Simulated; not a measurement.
# Fe2Al4O8, PBE: a self-consistent calculation at fixed positions

Program: an electronic-structure code (development build), plane waves with its own PAW datasets. The cell matches entry 9000939 of the Crystallography Open Database, at 0.990 times its volume per atom.

## Input

Lengths are in Å, energies in eV and positions fractional. Keys for the starting density, mixing and convergence are left out.

```yaml
crystal:
  lattice:
    - [0.0, 4.064766, 4.064766]
    - [4.064766, 0.0, 4.064766]
    - [4.064766, 4.064766, 0.0]
  atoms:
    - { symbol: Fe, position: [0.125, 0.125, 0.125] }
    - { symbol: Fe, position: [0.875, 0.875, 0.875] }
    - { symbol: Al, position: [0.5, 0.5, 0.5] }
    - { symbol: Al, position: [0.0, 0.5, 0.5] }
    - { symbol: Al, position: [0.5, 0.5, 0.0] }
    - { symbol: Al, position: [0.5, 0.0, 0.5] }
    - { symbol: O, position: [0.2633, 0.2633, 0.2633] }
    - { symbol: O, position: [0.2899, 0.7367, 0.7367] }
    - { symbol: O, position: [0.2633, 0.2633, 0.7101] }
    - { symbol: O, position: [0.7367, 0.2899, 0.7367] }
    - { symbol: O, position: [0.7101, 0.2633, 0.2633] }
    - { symbol: O, position: [0.7367, 0.7367, 0.7367] }
    - { symbol: O, position: [0.2633, 0.7101, 0.2633] }
    - { symbol: O, position: [0.7367, 0.7367, 0.2899] }
kpoints:
  mp_grid: { grid: [4, 4, 4], shift: [0.0, 0.0, 0.0] }
magnetization:
  spin_polarized: false
scf:
  occupations: { method: fermi_dirac }
  lower_state_search: "off"
hamiltonian:
  pseudopotentials: { kind: paw }
  xc: pbe
basis:
  ecutwfc: 420
```

## Result

- Free energy: -15660.1175 eV per cell, -1118.5798 eV per atom (its zero depends on the PAW datasets)
- Energy extrapolated to zero smearing: -15659.8783 eV per cell
- Valence electrons: 92
- k-points at the start of the run: 8
- Spin: not polarised

Electrons near each atom are the smooth valence density's integral over a sphere (radii in Å: Fe 1.40, Al 1.40, O 0.95). The spheres may overlap, only waves up to 11 Å⁻¹ are summed, and the values aren't ionic charges.

| Atom | Electrons |
|---|---|
| Fe 1 | 16.04 |
| Fe 2 | 16.04 |
| Al 3 | 3.67 |
| Al 4 | 3.67 |
| Al 5 | 3.67 |
| Al 6 | 3.67 |
| O 7 | 5.84 |
| O 8 | 5.84 |
| O 9 | 5.84 |
| O 10 | 5.84 |
| O 11 | 5.84 |
| O 12 | 5.84 |
| O 13 | 5.84 |
| O 14 | 5.84 |

Long-wave Fourier components of the smooth valence density, as its integral over the cell times exp(-iG·r), in electrons:

| h k l | d, Å | Re | Im |
|---|---|---|---|
| 0 0 1 | 4.694 | 11.0 | 0.00 |
| 0 1 0 | 4.694 | 11.0 | 0.00 |
| 1 0 0 | 4.694 | 11.0 | 0.00 |
| 1 1 1 | 4.694 | -11.0 | 0.00 |
| 0 1 -1 | 2.874 | 23.2 | 0.00 |
| 1 0 -1 | 2.874 | 23.2 | 0.00 |
| 1 1 2 | 2.874 | -23.2 | 0.00 |
| 1 2 1 | 2.874 | -23.2 | 0.00 |
| 1 -1 0 | 2.874 | 23.2 | 0.00 |
| 2 1 1 | 2.874 | -23.2 | 0.00 |
| 0 1 2 | 2.451 | -13.1 | 0.00 |
| 0 2 1 | 2.451 | -13.1 | 0.00 |
| 1 0 2 | 2.451 | -13.1 | 0.00 |
| 1 1 -1 | 2.451 | 13.1 | 0.00 |

This state isn't known to be the ground state.
